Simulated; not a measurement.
# KAg2S4, r2SCAN: a self-consistent calculation at fixed positions

Program: an electronic-structure code (development build), plane waves with its own PAW datasets. The cell is a crystal's, with a point defect. It was generated, and needn't be a real material.

## Input

Lengths are in Å, energies in eV and positions fractional. Keys for the starting density, mixing and convergence are left out.

```yaml
crystal:
  lattice:
    - [-3.33215, 3.556197, 4.290504]
    - [3.549293, -3.478533, 4.404328]
    - [3.272362, 3.418744, -4.227124]
  atoms:
    - { symbol: K, position: [0.045302, 0.99537, 0.063174] }
    - { symbol: Ag, position: [0.746402, 0.274747, 0.537783] }
    - { symbol: Ag, position: [0.245078, 0.679456, 0.466762] }
    - { symbol: S, position: [0.848279, 0.470548, 0.969629] }
    - { symbol: S, position: [0.514367, 0.490607, 0.347108] }
    - { symbol: S, position: [0.453684, 0.852913, 0.941871] }
    - { symbol: S, position: [0.09601, 0.146621, 0.567701] }
kpoints:
  mp_grid: { grid: [4, 4, 4], shift: [0.5, 0.0, 0.5] }
magnetization:
  spin_polarized: false
scf:
  occupations: { method: gaussian, width: 0.1146 }
  lower_state_search: "off"
hamiltonian:
  pseudopotentials: { kind: paw }
  xc: r2scan
total_charge: 2
basis:
  ecutwfc: 500
```

## Result

- Free energy: -20376.7609 eV per cell, -2910.9658 eV per atom (its zero depends on the PAW datasets)
- Energy extrapolated to zero smearing: -20376.7240 eV per cell
- Valence electrons: 69
- k-points at the start of the run: 32
- Spin: not polarised

Electrons near each atom are the smooth valence density's integral over a sphere (radii in Å: K 1.40, Ag 1.40, S 1.32). The spheres may overlap, only waves up to 11 Å⁻¹ are summed, and the values aren't ionic charges.

| Atom | Electrons |
|---|---|
| K 1 | 7.82 |
| Ag 2 | 17.98 |
| Ag 3 | 17.84 |
| S 4 | 5.00 |
| S 5 | 4.84 |
| S 6 | 4.84 |
| S 7 | 4.78 |

Long-wave Fourier components of the smooth valence density, as its integral over the cell times exp(-iG·r), in electrons:

| h k l | d, Å | Re | Im |
|---|---|---|---|
| 0 1 0 | 5.500 | -5.95 | -2.28 |
| 1 0 0 | 5.488 | 4.52 | -1.81 |
| 0 1 -1 | 5.389 | 7.10 | 4.39 |
| 1 0 -1 | 5.233 | 10.7 | 1.43 |
| 1 -1 0 | 4.918 | -21.8 | 1.75 |
| 0 0 1 | 4.830 | -22.6 | -1.50 |
| 1 1 -1 | 4.343 | -32.2 | -4.01 |
| 1 -1 1 | 3.487 | 21.5 | -11.2 |
| 1 -1 -1 | 3.407 | 21.2 | -0.35 |
| 1 1 0 | 3.311 | 31.2 | -5.34 |
| 0 2 -1 | 3.294 | 29.3 | 18.0 |
| 2 0 -1 | 3.218 | 30.0 | 8.57 |
| 1 1 -2 | 3.153 | 26.4 | 0.56 |
| 1 -2 1 | 2.948 | -4.07 | 2.82 |

This state isn't known to be the ground state.
